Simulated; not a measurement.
# Fe2O4Rb2, LDA: a self-consistent calculation at fixed positions

Program: an electronic-structure code (development build), plane waves with its own PAW datasets. The cell is a known structure type with other elements put in, then strained and with its atoms displaced. It was generated, and needn't be a real material.

## Input

Lengths are in Å, energies in eV and positions fractional. Keys for the starting density, mixing and convergence are left out.

```yaml
crystal:
  lattice:
    - [5.946802, 0.035543, 0.109524]
    - [-2.94262, 5.117623, -0.128563]
    - [0.075626, -3.498402, 5.249896]
  atoms:
    - { symbol: Fe, position: [0.392618, 0.75211, 0.137807] }
    - { symbol: Fe, position: [0.617763, 0.289178, 0.885727] }
    - { symbol: O, position: [0.463933, 0.970729, 0.493606] }
    - { symbol: O, position: [0.479434, 0.973001, 0.001076] }
    - { symbol: O, position: [0.007695, 0.516743, 0.006613] }
    - { symbol: O, position: [0.491959, 0.496724, 0.021994] }
    - { symbol: Rb, position: [0.149501, 0.27863, 0.384885] }
    - { symbol: Rb, position: [0.889516, 0.753014, 0.631107] }
kpoints:
  mp_grid: { grid: [4, 4, 4], shift: [0.5, 0.5, 0.0] }
magnetization:
  spin_polarized: false
scf:
  occupations: { method: fermi_dirac }
  lower_state_search: "off"
hamiltonian:
  pseudopotentials: { kind: paw }
  xc: lda
total_charge: 2
basis:
  ecutwfc: 420
```

## Result

- Free energy: -17410.3992 eV per cell, -2176.2999 eV per atom (its zero depends on the PAW datasets)
- Energy extrapolated to zero smearing: -17410.2565 eV per cell
- Valence electrons: 72
- k-points at the start of the run: 32
- Spin: not polarised

Electrons near each atom are the smooth valence density's integral over a sphere (radii in Å: Fe 1.40, O 0.95, Rb 1.40). The spheres may overlap, only waves up to 11 Å⁻¹ are summed, and the values aren't ionic charges.

| Atom | Electrons |
|---|---|
| Fe 1 | 16.83 |
| Fe 2 | 16.35 |
| O 3 | 5.41 |
| O 4 | 5.42 |
| O 5 | 5.40 |
| O 6 | 5.73 |
| Rb 7 | 7.37 |
| Rb 8 | 7.37 |

Long-wave Fourier components of the smooth valence density, as its integral over the cell times exp(-iG·r), in electrons:

| h k l | d, Å | Re | Im |
|---|---|---|---|
| 0 0 1 | 5.196 | 20.7 | -2.19 |
| 1 0 0 | 4.935 | -22.5 | -2.86 |
| 0 1 -1 | 4.919 | -22.5 | 0.38 |
| 1 -1 0 | 4.795 | -17.3 | -1.84 |
| 1 -1 1 | 4.371 | 5.60 | 0.11 |
| 1 0 -1 | 4.275 | -1.53 | -0.81 |
| 0 1 0 | 4.231 | -4.02 | 2.74 |
| 0 1 -2 | 3.148 | -31.4 | -0.34 |
| 1 0 1 | 3.139 | -31.4 | 4.60 |
| 1 -1 -1 | 3.033 | -30.2 | -3.57 |
| 1 1 -1 | 2.982 | 30.1 | -1.74 |
| 2 -1 0 | 2.972 | 29.3 | 1.37 |
| 1 -2 1 | 2.950 | 28.9 | 5.04 |
| 1 -1 2 | 2.719 | 4.26 | -1.41 |

This state isn't known to be the ground state.
